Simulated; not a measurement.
# F3Ta, r2SCAN: a self-consistent calculation at fixed positions

Program: an electronic-structure code (development build), plane waves with its own PAW datasets. The cell is a crystal's, with a point defect. It was generated, and needn't be a real material.

## Input

Lengths are in Å, energies in eV and positions fractional. Keys for the starting density, mixing and convergence are left out.

```yaml
crystal:
  lattice:
    - [4.035363, 0.030439, -0.024656]
    - [0.030439, 3.977533, -0.049774]
    - [-0.024656, -0.049774, 3.98858]
  atoms:
    - { symbol: F, position: [0.032959, 0.002934, 0.959171] }
    - { symbol: Ta, position: [0.504397, 0.04544, 0.006559] }
    - { symbol: F, position: [0.91508, 0.483354, 0.904446] }
    - { symbol: F, position: [0.00798, 0.983025, 0.419623] }
kpoints:
  mp_grid: { grid: [5, 5, 5], shift: [0.5, 0.5, 0.5] }
magnetization:
  spin_polarized: false
scf:
  occupations: { method: fermi_dirac }
  lower_state_search: "off"
hamiltonian:
  pseudopotentials: { kind: paw }
  xc: r2scan
basis:
  ecutwfc: 500
```

## Result

- Free energy: -12367.5128 eV per cell, -3091.8782 eV per atom (its zero depends on the PAW datasets)
- Energy extrapolated to zero smearing: -12367.4539 eV per cell
- Valence electrons: 34
- k-points at the start of the run: 63
- Spin: not polarised

Electrons near each atom are the smooth valence density's integral over a sphere (radii in Å: F 0.96, Ta 1.40). The spheres may overlap, only waves up to 11 Å⁻¹ are summed, and the values aren't ionic charges.

| Atom | Electrons |
|---|---|
| F 1 | 6.85 |
| Ta 2 | 10.66 |
| F 3 | 6.64 |
| F 4 | 6.67 |

Long-wave Fourier components of the smooth valence density, as its integral over the cell times exp(-iG·r), in electrons:

| h k l | d, Å | Re | Im |
|---|---|---|---|
| 1 0 0 | 4.035 | 9.29 | 1.83 |
| 0 0 1 | 3.987 | 13.6 | 1.68 |
| 0 1 0 | 3.976 | 13.8 | -2.38 |
| 1 1 0 | 2.853 | 0.41 | -2.28 |
| 1 0 -1 | 2.853 | -0.58 | 0.00 |
| 0 1 -1 | 2.851 | 1.37 | 1.69 |
| 1 0 1 | 2.819 | -3.27 | 3.13 |
| 1 -1 0 | 2.811 | -0.18 | -5.64 |
| 0 1 1 | 2.781 | 2.24 | -7.04 |
| 1 1 -1 | 2.350 | -9.32 | 0.87 |
| 1 -1 1 | 2.308 | -6.58 | -6.21 |
| 1 1 1 | 2.292 | -4.94 | -5.06 |
| 1 -1 -1 | 2.288 | -8.22 | 0.21 |
| 2 0 0 | 2.017 | 13.4 | 1.20 |

This state isn't known to be the ground state.
